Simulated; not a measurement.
# IrB3La, PBEsol with spin-orbit coupling: a self-consistent calculation at fixed positions

Program: an electronic-structure code (development build), plane waves with its own PAW datasets. The cell is a known structure type with other elements put in, then strained and with its atoms displaced. It was generated, and needn't be a real material.

## Input

Lengths are in Å, energies in eV and positions fractional. Keys for the starting density, mixing and convergence are left out.

```yaml
crystal:
  lattice:
    - [-0.008185, 3.840433, -0.004507]
    - [3.9091, -0.008185, 0.033162]
    - [1.912362, 1.921301, -4.453784]
  atoms:
    - { symbol: Ir, position: [0.977517, 0.980378, 0.020966], spin: 1, spin_axis: [0.36678, 0.3685, -0.85421] }
    - { symbol: B, position: [0.741424, 0.759895, 0.504629] }
    - { symbol: B, position: [0.64114, 0.11202, 0.767094] }
    - { symbol: B, position: [0.103052, 0.611772, 0.805685] }
    - { symbol: La, position: [0.365464, 0.301068, 0.307718] }
kpoints:
  mp_grid: { grid: [5, 5, 4], shift: [0.0, 0.0, 0.0] }
magnetization:
  noncollinear: true
  spin_orbit: true
scf:
  occupations: { method: fermi_dirac }
hamiltonian:
  pseudopotentials: { kind: paw_fr }
  xc: pbesol
basis:
  ecutwfc: 420
```

## Result

- Free energy: -18454.2510 eV per cell, -3690.8502 eV per atom (its zero depends on the PAW datasets)
- Energy extrapolated to zero smearing: -18454.2134 eV per cell
- Valence electrons: 37
- k-points at the start of the run: 100
- Spin: spinor wavefunctions, with every site's spin moment under 0.01 μB

Electrons near each atom are the smooth valence density's integral over a sphere (radii in Å: Ir 1.40, B 1.15, La 1.40). The spheres may overlap, only waves up to 11 Å⁻¹ are summed, and the values aren't ionic charges.

| Atom | Electrons |
|---|---|
| Ir 1 | 16.45 |
| B 2 | 2.61 |
| B 3 | 2.65 |
| B 4 | 2.68 |
| La 5 | 8.44 |

Long-wave Fourier components of the smooth valence density, as its integral over the cell times exp(-iG·r), in electrons:

| h k l | d, Å | Re | Im |
|---|---|---|---|
| 0 0 1 | 4.468 | 9.49 | -4.03 |
| 0 1 0 | 3.604 | 10.0 | -1.94 |
| 0 1 1 | 3.559 | 7.05 | 1.88 |
| 1 0 1 | 3.531 | 9.12 | 3.06 |
| 1 0 0 | 3.525 | 8.08 | -0.30 |
| 1 -1 0 | 2.745 | 11.0 | -0.88 |
| 1 1 1 | 2.734 | 11.1 | 2.02 |
| 0 1 -1 | 2.389 | 9.53 | 1.25 |
| 1 0 2 | 2.356 | 9.87 | 0.31 |
| 1 -1 1 | 2.353 | 4.48 | -4.12 |
| 1 0 -1 | 2.351 | 9.67 | 0.18 |
| 0 1 2 | 2.350 | 9.07 | 0.80 |
| 1 1 0 | 2.342 | 4.99 | 5.51 |
| 1 -1 -1 | 2.325 | 6.26 | 4.69 |

This state isn't known to be the ground state.
